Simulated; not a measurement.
# S8K4Cr4, r2SCAN: a self-consistent calculation at fixed positions

Program: an electronic-structure code (development build), plane waves with its own PAW datasets. The cell is a slab in vacuum. It was generated, and needn't be a real material.

## Input

Lengths are in Å, energies in eV and positions fractional. Keys for the starting density, mixing and convergence are left out.

```yaml
crystal:
  lattice:
    - [7.430228, 0.0, 0.0]
    - [-0.972629, -3.397574, 0.0]
    - [0.0, 0.0, 24.268175]
  atoms:
    - { symbol: S, position: [0.825069, 0.554025, 0.052372] }
    - { symbol: S, position: [0.799693, 0.113351, 0.185804] }
    - { symbol: S, position: [0.729358, 0.660902, 0.303018] }
    - { symbol: S, position: [0.687598, 0.17367, 0.441406] }
    - { symbol: S, position: [0.118343, 0.218468, 0.110204] }
    - { symbol: S, position: [0.138692, 0.822531, 0.246163] }
    - { symbol: S, position: [0.089758, 0.319576, 0.366971] }
    - { symbol: S, position: [0.010241, 0.870176, 0.493777] }
    - { symbol: K, position: [0.454979, 0.850495, 0.084029] }
    - { symbol: K, position: [0.443124, 0.449038, 0.208739] }
    - { symbol: K, position: [0.375502, 0.942175, 0.330345] }
    - { symbol: K, position: [0.336472, 0.497788, 0.457081] }
    - { symbol: Cr, position: [0.010582, 0.050971, 0.027298] }
    - { symbol: Cr, position: [0.964517, 0.670429, 0.147248] }
    - { symbol: Cr, position: [0.895089, 0.164741, 0.277049] }
    - { symbol: Cr, position: [0.869688, 0.772638, 0.394576] }
kpoints:
  mp_grid: { grid: [3, 5, 1], shift: [0.5, 0.0, 0.0] }
magnetization:
  spin_polarized: false
scf:
  occupations: { method: fermi_dirac }
  lower_state_search: "off"
hamiltonian:
  pseudopotentials: { kind: paw }
  xc: r2scan
basis:
  ecutwfc: 500
```

## Result

- Free energy: -26950.9160 eV per cell, -1684.4323 eV per atom (its zero depends on the PAW datasets)
- Energy extrapolated to zero smearing: -26950.5832 eV per cell
- Valence electrons: 140
- k-points at the start of the run: 8
- Spin: not polarised

Electrons near each atom are the smooth valence density's integral over a sphere (radii in Å: S 1.32, K 1.40, Cr 1.40). The spheres may overlap, only waves up to 11 Å⁻¹ are summed, and the values aren't ionic charges.

| Atom | Electrons |
|---|---|
| S 1 | 5.58 |
| S 2 | 5.55 |
| S 3 | 5.73 |
| S 4 | 5.21 |
| S 5 | 5.69 |
| S 6 | 5.37 |
| S 7 | 5.44 |
| S 8 | 5.02 |
| K 9 | 7.86 |
| K 10 | 7.91 |
| K 11 | 7.98 |
| K 12 | 7.91 |
| Cr 13 | 13.62 |
| Cr 14 | 13.69 |
| Cr 15 | 13.75 |
| Cr 16 | 13.23 |

Long-wave Fourier components of the smooth valence density, as its integral over the cell times exp(-iG·r), in electrons:

| h k l | d, Å | Re | Im |
|---|---|---|---|
| 0 0 1 | 24.268 | 1.01 | -88.3 |
| 0 0 2 | 12.134 | -0.11 | -0.05 |
| 0 0 3 | 8.089 | 3.45 | -27.0 |
| 1 0 0 | 7.143 | 38.2 | 11.1 |
| 1 0 1 | 6.853 | 19.0 | -22.7 |
| 1 0 -1 | 6.853 | -0.04 | 19.1 |
| 1 0 2 | 6.156 | 0.03 | -9.57 |
| 1 0 -2 | 6.156 | 10.2 | -0.29 |
| 0 0 4 | 6.067 | 1.16 | -4.63 |
| 1 0 3 | 5.354 | 6.74 | -2.68 |
| 1 0 -3 | 5.354 | 6.06 | 12.9 |
| 0 0 5 | 4.854 | -0.83 | -15.8 |
| 1 0 4 | 4.624 | -0.70 | -6.74 |
| 1 0 -4 | 4.624 | 2.21 | 2.85 |

This state isn't known to be the ground state.
